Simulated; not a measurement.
# Ni4S8, a composed functional: a self-consistent calculation at fixed positions

Program: an electronic-structure code (development build), plane waves with its own PAW datasets. The cell is a known structure type with other elements put in, at an estimated volume. It was generated, and needn't be a real material.

## Input

Lengths are in Å, energies in eV and positions fractional. Keys for the starting density, mixing and convergence are left out.

```yaml
crystal:
  lattice:
    - [5.570935, 0.0, 0.0]
    - [0.0, 5.570935, 0.0]
    - [0.0, 0.0, 5.570935]
  atoms:
    - { symbol: Ni, position: [0.0, 0.0, 0.0], spin: 2.0 }
    - { symbol: Ni, position: [0.5, 0.0, 0.5], spin: 2.0 }
    - { symbol: Ni, position: [0.5, 0.5, 0.0], spin: 2.0 }
    - { symbol: Ni, position: [0.0, 0.5, 0.5], spin: 2.0 }
    - { symbol: S, position: [0.384, 0.384, 0.384] }
    - { symbol: S, position: [0.116, 0.616, 0.884] }
    - { symbol: S, position: [0.884, 0.116, 0.616] }
    - { symbol: S, position: [0.616, 0.884, 0.116] }
    - { symbol: S, position: [0.616, 0.616, 0.616] }
    - { symbol: S, position: [0.884, 0.384, 0.116] }
    - { symbol: S, position: [0.116, 0.884, 0.384] }
    - { symbol: S, position: [0.384, 0.116, 0.884] }
kpoints:
  mp_grid: { grid: [3, 3, 3], shift: [0.0, 0.0, 0.0] }
magnetization:
  spin_polarized: true
scf:
  occupations: { method: fermi_dirac, width: 0.0332 }
hamiltonian:
  pseudopotentials: { kind: paw }
  xc: { exchange: { rpbe: 0.45, rpw86: 0.55 }, correlation: lda }
basis:
  ecutwfc: 420
```

## Result

- Free energy: -30975.0772 eV per cell, -2581.2564 eV per atom (its zero depends on the PAW datasets)
- Energy extrapolated to zero smearing: -30975.0639 eV per cell
- Valence electrons: 120
- k-points at the start of the run: 14 (the crystal's symmetry wasn't imposed)
- Spin: collinear
- Total spin moment of the cell: about 0.0 μB

Electrons near each atom are the smooth valence density's integral over a sphere (radii in Å: Ni 1.38, S 1.32). The spheres may overlap, only waves up to 11 Å⁻¹ are summed, and the values aren't ionic charges. The spin moments are the program's own, from other spheres that don't overlap.

| Atom | Electrons | Spin moment, μB |
|---|---|---|
| Ni 1 | 17.92 | -0.57 |
| Ni 2 | 17.92 | -0.57 |
| Ni 3 | 17.92 | 0.57 |
| Ni 4 | 17.92 | 0.57 |
| S 5 | 5.47 | 0.03 |
| S 6 | 5.47 | 0.03 |
| S 7 | 5.47 | -0.03 |
| S 8 | 5.47 | -0.03 |
| S 9 | 5.47 | 0.03 |
| S 10 | 5.47 | 0.03 |
| S 11 | 5.47 | -0.03 |
| S 12 | 5.47 | -0.03 |

Long-wave Fourier components of the smooth valence density, as its integral over the cell times exp(-iG·r), in electrons:

| h k l | d, Å | Re | Im |
|---|---|---|---|
| 1 1 1 | 3.216 | 46.7 | 0.00 |
| 1 1 -1 | 3.216 | 46.7 | 0.00 |
| 1 -1 1 | 3.216 | 46.7 | 0.00 |
| 1 -1 -1 | 3.216 | 46.7 | 0.00 |
| 0 0 2 | 2.785 | 54.6 | 0.00 |
| 0 2 0 | 2.785 | 54.6 | 0.00 |
| 2 0 0 | 2.785 | 54.6 | 0.00 |
| 0 2 1 | 2.491 | 9.51 | 0.00 |
| 0 2 -1 | 2.491 | -9.51 | 0.00 |
| 1 0 2 | 2.491 | 9.50 | 0.00 |
| 1 0 -2 | 2.491 | -9.50 | 0.00 |
| 2 1 0 | 2.491 | 9.51 | 0.00 |
| 2 -1 0 | 2.491 | -9.51 | 0.00 |
| 1 1 2 | 2.274 | -5.57 | 0.00 |

This state isn't known to be the ground state.
